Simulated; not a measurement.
# Cu2Ti4S8, a composed functional: a self-consistent calculation at fixed positions

Program: an electronic-structure code (development build), plane waves with its own PAW datasets. The cell matches entry 4311684 of the Crystallography Open Database, at 0.974 times its volume per atom.

## Input

Lengths are in Å, energies in eV and positions fractional. Keys for the starting density, mixing and convergence are left out.

```yaml
crystal:
  lattice:
    - [0.0, 4.95847912, 4.95847912]
    - [4.95847912, 0.0, 4.95847912]
    - [4.95847912, 4.95847912, 0.0]
  atoms:
    - { symbol: Cu, position: [0.125, 0.125, 0.125] }
    - { symbol: Cu, position: [0.875, 0.875, 0.875] }
    - { symbol: Ti, position: [0.5, 0.5, 0.5] }
    - { symbol: Ti, position: [0.0, 0.5, 0.5] }
    - { symbol: Ti, position: [0.5, 0.5, 0.0] }
    - { symbol: Ti, position: [0.5, 0.0, 0.5] }
    - { symbol: S, position: [0.25525, 0.25525, 0.25525] }
    - { symbol: S, position: [0.26575, 0.74475, 0.74475] }
    - { symbol: S, position: [0.25525, 0.25525, 0.73425] }
    - { symbol: S, position: [0.74475, 0.26575, 0.74475] }
    - { symbol: S, position: [0.73425, 0.25525, 0.25525] }
    - { symbol: S, position: [0.74475, 0.74475, 0.74475] }
    - { symbol: S, position: [0.25525, 0.73425, 0.25525] }
    - { symbol: S, position: [0.74475, 0.74475, 0.26575] }
kpoints:
  mp_grid: { grid: [3, 3, 3], shift: [0.0, 0.0, 0.0] }
magnetization:
  spin_polarized: false
scf:
  occupations: { method: fermi_dirac }
  lower_state_search: "off"
hamiltonian:
  pseudopotentials: { kind: paw }
  xc: { exchange: { rpbe: 0.6, b88: 0.4 }, correlation: pbesol }
basis:
  ecutwfc: 420
```

## Result

- Free energy: -30588.9555 eV per cell, -2184.9254 eV per atom (its zero depends on the PAW datasets)
- Energy extrapolated to zero smearing: -30588.8350 eV per cell
- Valence electrons: 134
- k-points at the start of the run: 4
- Spin: not polarised

Electrons near each atom are the smooth valence density's integral over a sphere (radii in Å: Cu 1.40, Ti 1.40, S 1.32). The spheres may overlap, only waves up to 11 Å⁻¹ are summed, and the values aren't ionic charges.

| Atom | Electrons |
|---|---|
| Cu 1 | 18.95 |
| Cu 2 | 18.95 |
| Ti 3 | 11.11 |
| Ti 4 | 11.11 |
| Ti 5 | 11.11 |
| Ti 6 | 11.11 |
| S 7 | 5.55 |
| S 8 | 5.55 |
| S 9 | 5.55 |
| S 10 | 5.55 |
| S 11 | 5.55 |
| S 12 | 5.55 |
| S 13 | 5.55 |
| S 14 | 5.55 |

Long-wave Fourier components of the smooth valence density, as its integral over the cell times exp(-iG·r), in electrons:

| h k l | d, Å | Re | Im |
|---|---|---|---|
| 0 0 1 | 5.726 | 2.51 | 0.00 |
| 0 1 0 | 5.726 | 2.51 | 0.00 |
| 1 0 0 | 5.726 | 2.51 | 0.00 |
| 1 1 1 | 5.726 | -2.51 | 0.00 |
| 0 1 -1 | 3.506 | 31.0 | 0.00 |
| 1 0 -1 | 3.506 | 31.0 | 0.00 |
| 1 1 2 | 3.506 | -31.0 | 0.00 |
| 1 -1 0 | 3.506 | 31.0 | 0.00 |
| 1 2 1 | 3.506 | -31.0 | 0.00 |
| 2 1 1 | 3.506 | -31.0 | 0.00 |
| 0 1 2 | 2.990 | -34.6 | 0.00 |
| 0 2 1 | 2.990 | -34.6 | 0.00 |
| 1 0 2 | 2.990 | -34.6 | 0.00 |
| 1 1 -1 | 2.990 | 34.6 | 0.00 |

This state isn't known to be the ground state.
